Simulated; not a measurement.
# PrNiGa2, PBE: a self-consistent calculation at fixed positions

Program: an electronic-structure code (development build), plane waves with its own PAW datasets. The cell is a crystal's, with a point defect. It was generated, and needn't be a real material.

## Input

Lengths are in Å, energies in eV and positions fractional. Keys for the starting density, mixing and convergence are left out.

```yaml
crystal:
  lattice:
    - [0.102344, 3.998503, -0.107282]
    - [4.146051, 0.102344, 0.090621]
    - [2.011287, 2.184092, -5.239158]
  atoms:
    - { symbol: Pr, position: [0.14937, 0.146838, 0.686981] }
    - { symbol: Ni, position: [0.528307, 0.509094, 0.963603] }
    - { symbol: Ga, position: [0.914402, 0.403531, 0.19611] }
    - { symbol: Ga, position: [0.39312, 0.889823, 0.205528] }
kpoints:
  mp_grid: { grid: [5, 5, 4], shift: [0.5, 0.0, 0.0] }
magnetization:
  spin_polarized: true
scf:
  occupations: { method: fermi_dirac }
hamiltonian:
  pseudopotentials: { kind: paw }
  xc: pbe
basis:
  ecutwfc: 420
```

## Result

- Free energy: -20341.5052 eV per cell, -5085.3763 eV per atom (its zero depends on the PAW datasets)
- Energy extrapolated to zero smearing: -20341.3810 eV per cell
- Valence electrons: 57
- k-points at the start of the run: 51
- Spin: collinear
- Total spin moment of the cell: about 2.4 μB

Electrons near each atom are the smooth valence density's integral over a sphere (radii in Å: Pr 1.40, Ni 1.38, Ga 1.40). The spheres may overlap, only waves up to 11 Å⁻¹ are summed, and the values aren't ionic charges. The spin moments are the program's own, from other spheres that don't overlap.

| Atom | Electrons | Spin moment, μB |
|---|---|---|
| Pr 1 | 10.39 | 2.17 |
| Ni 2 | 17.75 | -0.05 |
| Ga 3 | 12.12 | 0.00 |
| Ga 4 | 12.04 | 0.01 |

Long-wave Fourier components of the smooth valence density, as its integral over the cell times exp(-iG·r), in electrons:

| h k l | d, Å | Re | Im |
|---|---|---|---|
| 0 0 1 | 5.221 | 19.1 | -9.09 |
| 0 1 0 | 3.909 | -11.1 | -4.48 |
| 1 0 1 | 3.797 | -11.7 | 4.96 |
| 0 1 1 | 3.789 | -10.9 | 4.02 |
| 1 0 0 | 3.662 | -9.64 | -4.22 |
| 1 1 1 | 2.950 | 1.03 | 0.65 |
| 1 -1 0 | 2.801 | 0.71 | -0.88 |
| 0 1 -1 | 2.726 | -18.3 | 1.93 |
| 1 0 2 | 2.696 | -17.2 | -2.73 |
| 0 0 2 | 2.611 | -5.30 | -7.18 |
| 0 1 2 | 2.606 | -16.4 | -4.12 |
| 1 1 2 | 2.577 | 5.13 | 22.4 |
| 1 1 0 | 2.560 | 5.72 | -22.7 |
| 1 0 -1 | 2.556 | -14.2 | 4.27 |

This state isn't known to be the ground state. An open f shell has many self-consistent states, and a run often ends in a higher one.
